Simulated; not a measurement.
# FeO, r2SCAN: a self-consistent calculation at fixed positions

Program: an electronic-structure code (development build), plane waves with its own PAW datasets. The cell is a known structure type with other elements put in, at an estimated volume. It was generated, and needn't be a real material.

## Input

Lengths are in Å, energies in eV and positions fractional. Keys for the starting density, mixing and convergence are left out.

```yaml
crystal:
  lattice:
    - [0.0, 2.19838447, 2.19838447]
    - [2.19838447, 0.0, 2.19838447]
    - [2.19838447, 2.19838447, 0.0]
  atoms:
    - { symbol: Fe, position: [0.0, 0.0, 0.0], spin: 4.0 }
    - { symbol: O, position: [0.5, 0.5, 0.5] }
kpoints:
  mp_grid: { grid: [7, 7, 7], shift: [0.0, 0.0, 0.0] }
magnetization:
  spin_polarized: true
scf:
  occupations: { method: fermi_dirac, width: 0.0157 }
hamiltonian:
  pseudopotentials: { kind: paw }
  xc: r2scan
basis:
  ecutwfc: 500
```

## Result

- Free energy: -5054.2357 eV per cell, -2527.1179 eV per atom (its zero depends on the PAW datasets)
- Energy extrapolated to zero smearing: -5054.2352 eV per cell
- Valence electrons: 22
- k-points at the start of the run: 172 (the crystal's symmetry wasn't imposed)
- Spin: collinear
- Total spin moment of the cell: about 4.0 μB

Electrons near each atom are the smooth valence density's integral over a sphere (radii in Å: Fe 1.40, O 0.95). The spheres may overlap, only waves up to 11 Å⁻¹ are summed, and the values aren't ionic charges. The spin moments are the program's own, from other spheres that don't overlap.

| Atom | Electrons | Spin moment, μB |
|---|---|---|
| Fe 1 | 15.30 | 3.55 |
| O 2 | 5.70 | 0.27 |

Long-wave Fourier components of the smooth valence density, as its integral over the cell times exp(-iG·r), in electrons:

| h k l | d, Å | Re | Im |
|---|---|---|---|
| 0 0 1 | 2.538 | 6.29 | 0.00 |
| 0 1 0 | 2.538 | 6.22 | 0.00 |
| 1 0 0 | 2.538 | 6.29 | 0.00 |
| 1 1 1 | 2.538 | 6.29 | 0.00 |
| 0 1 1 | 2.198 | 12.6 | 0.00 |
| 1 0 1 | 2.198 | 12.6 | 0.00 |
| 1 1 0 | 2.198 | 12.6 | 0.00 |
| 0 1 -1 | 1.554 | 8.20 | 0.00 |
| 1 0 -1 | 1.554 | 8.35 | 0.00 |
| 1 1 2 | 1.554 | 8.35 | 0.00 |
| 1 2 1 | 1.554 | 8.20 | 0.00 |
| 1 -1 0 | 1.554 | 8.20 | 0.00 |
| 2 1 1 | 1.554 | 8.35 | 0.00 |
| 0 1 2 | 1.326 | 3.72 | 0.00 |

This state isn't known to be the ground state.
